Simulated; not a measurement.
# Ba4Cl8, r2SCAN: a self-consistent calculation at fixed positions

Program: an electronic-structure code (development build), plane waves with its own PAW datasets. The cell is disordered. It was generated, and needn't be a real material.

## Input

Lengths are in Å, energies in eV and positions fractional. Keys for the starting density, mixing and convergence are left out.

```yaml
crystal:
  lattice:
    - [6.721411, -1.210993, 0.037067]
    - [1.980493, 7.43226, 0.675753]
    - [-0.137714, 0.716775, 7.70914]
  atoms:
    - { symbol: Ba, position: [0.621077, 0.769687, 0.904495] }
    - { symbol: Ba, position: [0.359433, 0.089873, 0.467688] }
    - { symbol: Ba, position: [0.830501, 0.306534, 0.225293] }
    - { symbol: Ba, position: [0.328157, 0.248291, 0.938859] }
    - { symbol: Cl, position: [0.498416, 0.601169, 0.49296] }
    - { symbol: Cl, position: [0.174136, 0.848293, 0.198001] }
    - { symbol: Cl, position: [0.794784, 0.142734, 0.652851] }
    - { symbol: Cl, position: [0.869409, 0.41774, 0.786734] }
    - { symbol: Cl, position: [0.931547, 0.70565, 0.573942] }
    - { symbol: Cl, position: [0.089475, 0.618777, 0.010795] }
    - { symbol: Cl, position: [0.733242, 0.876195, 0.295882] }
    - { symbol: Cl, position: [0.07522, 0.904002, 0.779407] }
kpoints:
  mp_grid: { grid: [3, 3, 3], shift: [0.5, 0.5, 0.0] }
magnetization:
  spin_polarized: false
scf:
  occupations: { method: fermi_dirac, width: 0.0799 }
  lower_state_search: "off"
hamiltonian:
  pseudopotentials: { kind: paw }
  xc: r2scan
basis:
  ecutwfc: 500
```

## Result

- Free energy: -32541.2516 eV per cell, -2711.7710 eV per atom (its zero depends on the PAW datasets)
- Energy extrapolated to zero smearing: -32541.1683 eV per cell
- Valence electrons: 96
- k-points at the start of the run: 14
- Spin: not polarised

Electrons near each atom are the smooth valence density's integral over a sphere (radii in Å: Ba 1.40, Cl 1.28). The spheres may overlap, only waves up to 11 Å⁻¹ are summed, and the values aren't ionic charges.

| Atom | Electrons |
|---|---|
| Ba 1 | 7.25 |
| Ba 2 | 7.28 |
| Ba 3 | 7.28 |
| Ba 4 | 7.28 |
| Cl 5 | 6.14 |
| Cl 6 | 6.16 |
| Cl 7 | 6.22 |
| Cl 8 | 6.20 |
| Cl 9 | 6.16 |
| Cl 10 | 6.23 |
| Cl 11 | 6.16 |
| Cl 12 | 6.22 |

Long-wave Fourier components of the smooth valence density, as the integral over the cell of the density times exp(-iG·r), in electrons:

| h k l | d, Å | Re | Im |
|---|---|---|---|
| 0 0 1 | 7.622 | 0.69 | 5.61 |
| 0 1 0 | 7.577 | 5.38 | 7.89 |
| 1 0 0 | 6.800 | 8.28 | 6.81 |
| 0 1 1 | 5.915 | -4.52 | -3.08 |
| 1 1 0 | 5.299 | -2.20 | -1.39 |
| 1 0 -1 | 5.187 | 8.44 | -11.3 |
| 1 0 1 | 4.968 | 3.27 | -2.37 |
| 0 1 -1 | 4.958 | -6.89 | 3.00 |
| 1 -1 0 | 4.852 | -3.12 | -8.86 |
| 1 1 1 | 4.543 | -4.53 | -0.11 |
| 1 -1 -1 | 4.387 | -6.16 | -3.16 |
| 1 1 -1 | 4.181 | -4.55 | 2.88 |
| 1 -1 1 | 3.851 | -0.86 | 4.33 |
| 0 0 2 | 3.811 | -0.59 | 3.20 |

This state isn't known to be the ground state.
